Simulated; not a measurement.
# Sm3Pd3Hg2, PBE: a self-consistent calculation at fixed positions

Program: an electronic-structure code (development build), plane waves with its own PAW datasets. The cell is a crystal's, with a point defect. It was generated, and needn't be a real material.

## Input

Lengths are in Å, energies in eV and positions fractional. Keys for the starting density, mixing and convergence are left out.

```yaml
crystal:
  lattice:
    - [3.773516, 6.630592, -0.127629]
    - [-3.949061, 6.731943, -0.079772]
    - [-0.023925, -0.059864, 3.741633]
  atoms:
    - { symbol: Sm, position: [0.612146, 0.387109, 0.499827] }
    - { symbol: Sm, position: [0.411152, 0.001906, 0.523833] }
    - { symbol: Sm, position: [0.966621, 0.620613, 0.529767] }
    - { symbol: Pd, position: [0.988548, 0.012364, 0.499884] }
    - { symbol: Pd, position: [0.359834, 0.320346, 0.011743] }
    - { symbol: Pd, position: [0.641289, 0.666487, 0.966651] }
    - { symbol: Hg, position: [0.766489, 0.990671, 0.992892] }
    - { symbol: Hg, position: [0.005983, 0.252789, 0.982925] }
kpoints:
  mp_grid: { grid: [3, 3, 5], shift: [0.5, 0.0, 0.5] }
magnetization:
  spin_polarized: false
scf:
  occupations: { method: fermi_dirac }
  lower_state_search: "off"
hamiltonian:
  pseudopotentials: { kind: paw }
  xc: pbe
basis:
  ecutwfc: 420
```

## Result

- Free energy: -73269.4611 eV per cell, -9158.6826 eV per atom (its zero depends on the PAW datasets)
- Energy extrapolated to zero smearing: -73268.2192 eV per cell
- Valence electrons: 142
- k-points at the start of the run: 23
- Spin: not polarised

Electrons near each atom are the smooth valence density's integral over a sphere (radii in Å: Sm 1.40, Pd 1.40, Hg 1.40). The spheres may overlap, only waves up to 11 Å⁻¹ are summed, and the values aren't ionic charges.

| Atom | Electrons |
|---|---|
| Sm 1 | 13.76 |
| Sm 2 | 13.72 |
| Sm 3 | 13.69 |
| Pd 4 | 17.42 |
| Pd 5 | 17.29 |
| Pd 6 | 17.33 |
| Hg 7 | 18.81 |
| Hg 8 | 18.72 |

Long-wave Fourier components of the smooth valence density, as its integral over the cell times exp(-iG·r), in electrons:

| h k l | d, Å | Re | Im |
|---|---|---|---|
| 0 1 0 | 6.762 | 12.2 | -18.6 |
| 1 1 0 | 6.677 | -6.32 | -0.49 |
| 1 0 0 | 6.608 | 6.71 | 23.0 |
| 1 2 0 | 3.901 | 11.6 | -5.69 |
| 1 -1 0 | 3.860 | 29.9 | 5.32 |
| 2 1 0 | 3.813 | 10.6 | 8.91 |
| 0 0 1 | 3.740 | 11.4 | 7.55 |
| 0 2 0 | 3.381 | 9.63 | -1.35 |
| 2 2 0 | 3.338 | -13.5 | 1.31 |
| 1 1 -1 | 3.308 | -19.8 | 3.31 |
| 2 0 0 | 3.304 | 22.0 | 6.60 |
| 1 0 -1 | 3.293 | -4.48 | 7.63 |
| 0 1 -1 | 3.279 | -3.35 | -12.0 |
| 0 1 1 | 3.267 | -9.09 | -12.4 |

This state isn't known to be the ground state.
